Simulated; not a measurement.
# Bi2O2Br2, r2SCAN: a self-consistent calculation at fixed positions

Program: an electronic-structure code (development build), plane waves with its own PAW datasets. The cell matches entry 9009161 of the Crystallography Open Database, at 1.048 times its volume per atom.

## Input

Lengths are in Å, energies in eV and positions fractional. Keys for the starting density, mixing and convergence are left out.

```yaml
crystal:
  lattice:
    - [3.977916, 0.0, 0.0]
    - [0.0, 3.977916, 0.0]
    - [0.0, 0.0, 8.204706]
  atoms:
    - { symbol: Bi, position: [0.0, 0.5, 0.154] }
    - { symbol: Bi, position: [0.5, 0.0, 0.846] }
    - { symbol: O, position: [0.0, 0.0, 0.0] }
    - { symbol: O, position: [0.5, 0.5, 0.0] }
    - { symbol: Br, position: [0.0, 0.5, 0.653] }
    - { symbol: Br, position: [0.5, 0.0, 0.347] }
kpoints:
  mp_grid: { grid: [5, 5, 3], shift: [0.0, 0.0, 0.0] }
magnetization:
  spin_polarized: false
scf:
  occupations: { method: tetrahedron }
  lower_state_search: "off"
hamiltonian:
  pseudopotentials: { kind: paw }
  xc: r2scan
basis:
  ecutwfc: 500
```

## Result

- Free energy: -31547.1862 eV per cell, -5257.8644 eV per atom (its zero depends on the PAW datasets)
- Valence electrons: 56
- k-points at the start of the run: 12
- Spin: not polarised

Electrons near each atom are the smooth valence density's integral over a sphere (radii in Å: Bi 1.40, O 0.95, Br 1.40). The spheres may overlap, only waves up to 11 Å⁻¹ are summed, and the values aren't ionic charges.

| Atom | Electrons |
|---|---|
| Bi 1 | 12.52 |
| Bi 2 | 12.52 |
| O 3 | 5.66 |
| O 4 | 5.66 |
| Br 5 | 6.08 |
| Br 6 | 6.08 |

Long-wave Fourier components of the smooth valence density, as its integral over the cell times exp(-iG·r), in electrons:

| h k l | d, Å | Re | Im |
|---|---|---|---|
| 0 0 1 | 8.205 | 19.6 | 0.00 |
| 0 0 2 | 4.102 | 0.10 | 0.00 |
| 0 1 1 | 3.579 | 0.00 | 8.83 |
| 0 1 -1 | 3.579 | 0.00 | -8.83 |
| 1 0 1 | 3.579 | 0.00 | -8.83 |
| 1 0 -1 | 3.579 | 0.00 | 8.83 |
| 0 1 2 | 2.856 | 0.00 | 18.7 |
| 0 1 -2 | 2.856 | 0.00 | -18.7 |
| 1 0 2 | 2.856 | 0.00 | -18.7 |
| 1 0 -2 | 2.856 | 0.00 | 18.7 |
| 1 1 0 | 2.813 | -11.0 | 0.00 |
| 1 -1 0 | 2.813 | -11.0 | 0.00 |
| 0 0 3 | 2.735 | -0.80 | 0.00 |
| 1 1 1 | 2.661 | 3.06 | 0.00 |

This state isn't known to be the ground state.
